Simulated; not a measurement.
# ZrTe, PBE: a self-consistent calculation at fixed positions

Program: an electronic-structure code (development build), plane waves with its own PAW datasets. The cell is a known structure type with other elements put in, then strained and with its atoms displaced. It was generated, and needn't be a real material.

## Input

Lengths are in Å, energies in eV and positions fractional. Keys for the starting density, mixing and convergence are left out.

```yaml
crystal:
  lattice:
    - [0.044513, 2.847865, 2.794995]
    - [2.937958, -0.001101, 2.840609]
    - [2.905113, 2.860633, 0.031745]
  atoms:
    - { symbol: Zr, position: [0.998457, 0.976577, 0.014903] }
    - { symbol: Te, position: [0.517984, 0.516697, 0.45916] }
kpoints:
  mp_grid: { grid: [6, 5, 6], shift: [0.0, 0.5, 0.0] }
magnetization:
  spin_polarized: false
scf:
  occupations: { method: fermi_dirac }
  lower_state_search: "off"
hamiltonian:
  pseudopotentials: { kind: paw }
  xc: pbe
basis:
  ecutwfc: 420
```

## Result

- Free energy: -11164.4737 eV per cell, -5582.2368 eV per atom (its zero depends on the PAW datasets)
- Energy extrapolated to zero smearing: -11164.4378 eV per cell
- Valence electrons: 28
- k-points at the start of the run: 92
- Spin: not polarised

Electrons near each atom are the smooth valence density's integral over a sphere (radii in Å: Zr 1.40, Te 1.40). The spheres may overlap, only waves up to 11 Å⁻¹ are summed, and the values aren't ionic charges.

| Atom | Electrons |
|---|---|
| Zr 1 | 10.20 |
| Te 2 | 14.45 |

Long-wave Fourier components of the smooth valence density, as the integral over the cell of the density times exp(-iG·r), in electrons:

| h k l | d, Å | Re | Im |
|---|---|---|---|
| 0 1 0 | 3.323 | -3.62 | 2.08 |
| 1 1 1 | 3.321 | -3.61 | 0.03 |
| 0 0 1 | 3.272 | -3.28 | -3.23 |
| 1 0 0 | 3.252 | -3.51 | 1.22 |
| 0 1 1 | 2.898 | 14.7 | 1.67 |
| 1 0 1 | 2.855 | 14.4 | 0.80 |
| 1 1 0 | 2.801 | 13.9 | -1.03 |
| 1 2 1 | 2.042 | 9.35 | 0.27 |
| 1 1 2 | 2.038 | 9.19 | 1.70 |
| 1 -1 0 | 2.030 | 9.36 | -0.50 |
| 0 1 -1 | 2.004 | 8.69 | -1.38 |
| 2 1 1 | 1.994 | 9.06 | -0.22 |
| 1 0 -1 | 1.987 | 8.65 | -1.83 |
| 1 2 2 | 1.754 | -2.50 | -0.64 |

This state isn't known to be the ground state.
